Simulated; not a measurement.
# Cd2Cl2O2H2, r2SCAN: a self-consistent calculation at fixed positions

Program: an electronic-structure code (development build), plane waves with its own PAW datasets. The cell is strained, with displaced atoms. It was generated, and needn't be a real material.

## Input

Lengths are in Å, energies in eV and positions fractional. Keys for the starting density, mixing and convergence are left out.

```yaml
crystal:
  lattice:
    - [1.875358, 3.246529, 0.0024]
    - [-1.874172, 3.245845, 0.000711]
    - [0.004739, 0.00504, 10.508609]
  atoms:
    - { symbol: Cd, position: [0.325551, 0.34311, 0.009812] }
    - { symbol: Cd, position: [0.674056, 0.67064, 0.496621] }
    - { symbol: Cl, position: [0.333561, 0.31125, 0.33546] }
    - { symbol: Cl, position: [0.649529, 0.666494, 0.831918] }
    - { symbol: O, position: [0.989151, 0.012088, 0.102578] }
    - { symbol: O, position: [0.004369, 0.009915, 0.604448] }
    - { symbol: H, position: [0.005739, 0.98579, 0.001442] }
    - { symbol: H, position: [0.980329, 0.025945, 0.495605] }
kpoints:
  mp_grid: { grid: [6, 6, 2], shift: [0.0, 0.0, 0.0] }
magnetization:
  spin_polarized: false
scf:
  occupations: { method: fermi_dirac, width: 0.1028 }
  lower_state_search: "off"
hamiltonian:
  pseudopotentials: { kind: paw }
  xc: r2scan
basis:
  ecutwfc: 500
```

## Result

- Free energy: -19873.7935 eV per cell, -2484.2242 eV per atom (its zero depends on the PAW datasets)
- Energy extrapolated to zero smearing: -19873.7935 eV per cell
- Valence electrons: 68
- k-points at the start of the run: 40
- Spin: not polarised

Electrons near each atom are the smooth valence density's integral over a sphere (radii in Å: Cd 1.40, Cl 1.28, O 0.95, H 0.66). The spheres may overlap, only waves up to 11 Å⁻¹ are summed, and the values aren't ionic charges.

| Atom | Electrons |
|---|---|
| Cd 1 | 18.53 |
| Cd 2 | 18.53 |
| Cl 3 | 6.19 |
| Cl 4 | 6.14 |
| O 5 | 5.68 |
| O 6 | 5.58 |
| H 7 | 0.89 |
| H 8 | 0.78 |

Long-wave Fourier components of the smooth valence density, as its integral over the cell times exp(-iG·r), in electrons:

| h k l | d, Å | Re | Im |
|---|---|---|---|
| 0 0 1 | 10.509 | -0.11 | -1.45 |
| 0 0 2 | 5.254 | 32.9 | -2.25 |
| 0 0 3 | 3.503 | -0.10 | -4.05 |
| 1 0 0 | 3.247 | -6.66 | -0.01 |
| 0 1 0 | 3.246 | -7.44 | -0.31 |
| 1 1 0 | 3.246 | -8.25 | -0.31 |
| 1 0 1 | 3.104 | -5.55 | -20.7 |
| 1 1 1 | 3.102 | 7.55 | 21.7 |
| 0 1 -1 | 3.102 | 4.93 | -20.2 |
| 1 0 -1 | 3.102 | 5.43 | -21.2 |
| 0 1 1 | 3.102 | -7.27 | -19.8 |
| 1 1 -1 | 3.101 | -4.59 | 19.2 |
| 1 0 2 | 2.764 | -8.19 | -10.5 |
| 1 1 2 | 2.763 | -6.80 | -9.75 |

This state isn't known to be the ground state.
